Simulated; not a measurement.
# S6P2Tl2, PBE: a self-consistent calculation at fixed positions

Program: an electronic-structure code (development build), plane waves with its own PAW datasets. The cell is strained, with displaced atoms. It was generated, and needn't be a real material.

## Input

Lengths are in Å, energies in eV and positions fractional. Keys for the starting density, mixing and convergence are left out.

```yaml
crystal:
  lattice:
    - [-0.00333, 7.075846, 0.00751]
    - [4.063359, -3.534926, 4.612865]
    - [4.062861, 3.531093, -4.615356]
  atoms:
    - { symbol: S, position: [0.504491, 0.31154, 0.300709] }
    - { symbol: S, position: [0.510331, 0.718373, 0.673307] }
    - { symbol: P, position: [0.326642, 0.337661, 0.64839] }
    - { symbol: P, position: [0.667357, 0.666896, 0.345419] }
    - { symbol: Tl, position: [0.011099, 0.742776, 0.732532] }
    - { symbol: Tl, position: [0.983046, 0.252272, 0.275043] }
    - { symbol: S, position: [0.464708, 0.225603, 0.786278] }
    - { symbol: S, position: [0.979105, 0.210853, 0.742331] }
    - { symbol: S, position: [0.527835, 0.786063, 0.227781] }
    - { symbol: S, position: [0.017202, 0.789279, 0.226424] }
kpoints:
  mp_grid: { grid: [3, 3, 3], shift: [0.0, 0.0, 0.0] }
magnetization:
  spin_polarized: false
scf:
  occupations: { method: fermi_dirac }
  lower_state_search: "off"
hamiltonian:
  pseudopotentials: { kind: paw }
  xc: pbe
basis:
  ecutwfc: 420
```

## Result

- Free energy: -29814.6304 eV per cell, -2981.4630 eV per atom (its zero depends on the PAW datasets)
- Energy extrapolated to zero smearing: -29814.6283 eV per cell
- Valence electrons: 72
- k-points at the start of the run: 14
- Spin: not polarised

Electrons near each atom are the smooth valence density's integral over a sphere (radii in Å: S 1.32, P 1.39, Tl 1.40). The spheres may overlap, only waves up to 11 Å⁻¹ are summed, and the values aren't ionic charges.

| Atom | Electrons |
|---|---|
| S 1 | 5.44 |
| S 2 | 5.47 |
| P 3 | 5.14 |
| P 4 | 5.55 |
| Tl 5 | 11.10 |
| Tl 6 | 11.10 |
| S 7 | 5.19 |
| S 8 | 5.41 |
| S 9 | 5.28 |
| S 10 | 5.44 |

Long-wave Fourier components of the smooth valence density, as the integral over the cell of the density times exp(-iG·r), in electrons:

| h k l | d, Å | Re | Im |
|---|---|---|---|
| 0 0 1 | 6.103 | -8.75 | -0.42 |
| 0 1 0 | 6.099 | -3.03 | 0.30 |
| 1 0 0 | 5.623 | 8.24 | 0.65 |
| 1 -1 1 | 5.611 | 7.64 | -2.73 |
| 1 -1 0 | 5.339 | 8.62 | 0.41 |
| 1 0 1 | 5.334 | 8.89 | 0.31 |
| 0 1 -1 | 4.618 | 8.67 | 0.12 |
| 0 1 1 | 4.063 | -2.88 | 0.35 |
| 2 -1 1 | 3.538 | 13.1 | -0.30 |
| 1 0 -1 | 3.496 | -4.14 | -0.71 |
| 1 1 0 | 3.493 | 0.26 | -0.20 |
| 1 -2 1 | 3.489 | -0.89 | 0.03 |
| 1 -1 2 | 3.489 | 0.22 | 0.33 |
| 1 -1 -1 | 3.295 | -12.1 | -1.69 |

This state isn't known to be the ground state.
